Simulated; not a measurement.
# DyBr3Cs, PBE +U with spin-orbit coupling: a self-consistent calculation at fixed positions

Program: an electronic-structure code (development build), plane waves with its own PAW datasets. The cell is a known structure type with other elements put in, at an estimated volume. It was generated, and needn't be a real material.

## Input

Lengths are in Å, energies in eV and positions fractional. Keys for the starting density, mixing and convergence are left out.

```yaml
crystal:
  lattice:
    - [6.01103135, 0.0, 0.0]
    - [0.0, 6.01103135, 0.0]
    - [0.0, 0.0, 6.01103135]
  atoms:
    - { symbol: Dy, position: [0.0, 0.0, 0.0] }
    - { symbol: Br, position: [0.5, 0.0, 0.0] }
    - { symbol: Br, position: [0.0, 0.5, 0.0] }
    - { symbol: Br, position: [0.0, 0.0, 0.5] }
    - { symbol: Cs, position: [0.5, 0.5, 0.5] }
kpoints:
  mp_grid: { grid: [3, 3, 3], shift: [0.5, 0.5, 0.5] }
magnetization:
  noncollinear: true
  spin_orbit: true
scf:
  occupations: { method: fermi_dirac, width: 0.0734 }
hamiltonian:
  pseudopotentials: { kind: paw_fr }
  xc: pbe
  hubbard:
    projectors: all-electron-ortho-atomic
    sites: [{ species: Dy, l: f, u_eff: 3.84 }]
basis:
  ecutwfc: 420
```

## Result

- Free energy: -24649.3353 eV per cell, -4929.8671 eV per atom (its zero depends on the PAW datasets)
- Energy extrapolated to zero smearing: -24649.3353 eV per cell
- Valence electrons: 50
- k-points at the start of the run: 14 (the crystal's symmetry wasn't imposed)
- Spin: spinor wavefunctions, with every site's spin moment under 0.01 μB

Electrons near each atom are the smooth valence density's integral over a sphere (radii in Å: Dy 1.40, Br 1.40, Cs 1.40). The spheres may overlap, only waves up to 11 Å⁻¹ are summed, and the values aren't ionic charges.

| Atom | Electrons |
|---|---|
| Dy 1 | 17.88 |
| Br 2 | 6.10 |
| Br 3 | 6.10 |
| Br 4 | 6.10 |
| Cs 5 | 6.66 |

Eigenvalues of the Hubbard occupation matrices (spin and orbital together):

- Dy 1 4f: 0.00 0.00 0.00 0.00 1.00 1.00 1.00 1.00 1.00 1.00 1.00 1.00 1.00 1.00

Long-wave Fourier components of the smooth valence density, as its integral over the cell times exp(-iG·r), in electrons:

| h k l | d, Å | Re | Im |
|---|---|---|---|
| 0 0 1 | 6.011 | 16.5 | 0.00 |
| 0 1 0 | 6.011 | 16.5 | 0.00 |
| 1 0 0 | 6.011 | 16.5 | 0.00 |
| 0 1 1 | 4.250 | 15.7 | 0.00 |
| 0 1 -1 | 4.250 | 15.7 | 0.00 |
| 1 0 1 | 4.250 | 15.7 | 0.00 |
| 1 0 -1 | 4.250 | 15.7 | 0.00 |
| 1 1 0 | 4.250 | 15.7 | 0.00 |
| 1 -1 0 | 4.250 | 15.7 | 0.00 |
| 1 1 1 | 3.470 | -0.85 | 0.00 |
| 1 1 -1 | 3.470 | -0.85 | 0.00 |
| 1 -1 1 | 3.470 | -0.85 | 0.00 |
| 1 -1 -1 | 3.470 | -0.85 | 0.00 |
| 0 0 2 | 3.006 | 24.6 | 0.00 |

A later search on this cell and these settings reached a state 554 meV per atom lower, so the state above isn't the ground state. An open f shell has many self-consistent states, and a run often ends in a higher one.
